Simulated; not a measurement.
# Dy2Sb4Ag2, PBE: a self-consistent calculation at fixed positions

Program: an electronic-structure code (development build), plane waves with its own PAW datasets. The cell is strained, with displaced atoms. It was generated, and needn't be a real material.

## Input

Lengths are in Å, energies in eV and positions fractional. Keys for the starting density, mixing and convergence are left out.

```yaml
crystal:
  lattice:
    - [4.145459, -0.084495, -0.051829]
    - [-0.084495, 4.188628, 0.028546]
    - [-0.127026, 0.069964, 10.316907]
  atoms:
    - { symbol: Dy, position: [0.168389, 0.293881, 0.270948] }
    - { symbol: Dy, position: [0.715008, 0.707357, 0.759048] }
    - { symbol: Sb, position: [0.235024, 0.186885, 0.813587] }
    - { symbol: Sb, position: [0.697122, 0.667408, 0.164668] }
    - { symbol: Ag, position: [0.763758, 0.254196, 0.001467] }
    - { symbol: Ag, position: [0.226608, 0.852046, 0.997699] }
    - { symbol: Sb, position: [0.790823, 0.200677, 0.502999] }
    - { symbol: Sb, position: [0.249997, 0.821739, 0.510854] }
kpoints:
  mp_grid: { grid: [4, 4, 2], shift: [0.0, 0.5, 0.0] }
magnetization:
  spin_polarized: false
scf:
  occupations: { method: fermi_dirac }
  lower_state_search: "off"
hamiltonian:
  pseudopotentials: { kind: paw }
  xc: pbe
basis:
  ecutwfc: 420
```

## Result

- Free energy: -62323.9575 eV per cell, -7790.4947 eV per atom (its zero depends on the PAW datasets)
- Energy extrapolated to zero smearing: -62323.2068 eV per cell
- Valence electrons: 138
- k-points at the start of the run: 16
- Spin: not polarised

Electrons near each atom are the smooth valence density's integral over a sphere (radii in Å: Dy 1.40, Sb 1.40, Ag 1.40). The spheres may overlap, only waves up to 11 Å⁻¹ are summed, and the values aren't ionic charges.

| Atom | Electrons |
|---|---|
| Dy 1 | 18.04 |
| Dy 2 | 18.00 |
| Sb 3 | 13.48 |
| Sb 4 | 13.43 |
| Ag 5 | 18.37 |
| Ag 6 | 18.43 |
| Sb 7 | 13.35 |
| Sb 8 | 13.34 |

Long-wave Fourier components of the smooth valence density, as its integral over the cell times exp(-iG·r), in electrons:

| h k l | d, Å | Re | Im |
|---|---|---|---|
| 0 0 1 | 10.314 | 19.6 | 2.34 |
| 0 0 2 | 5.157 | 9.84 | 2.33 |
| 0 1 0 | 4.186 | 7.39 | -4.17 |
| 1 0 0 | 4.142 | 7.94 | 0.81 |
| 0 1 1 | 3.896 | -12.3 | 10.3 |
| 1 0 -1 | 3.877 | 5.94 | 10.4 |
| 0 1 -1 | 3.861 | 11.7 | -7.74 |
| 1 0 1 | 3.812 | -9.50 | -2.50 |
| 0 0 3 | 3.438 | -7.99 | -2.12 |
| 0 1 2 | 3.271 | 37.1 | 3.57 |
| 1 0 -2 | 3.268 | -13.0 | -4.29 |
| 0 1 -2 | 3.230 | 5.70 | -6.47 |
| 1 0 2 | 3.192 | 18.5 | 5.07 |
| 1 -1 0 | 3.005 | 1.68 | -3.19 |

This state isn't known to be the ground state.
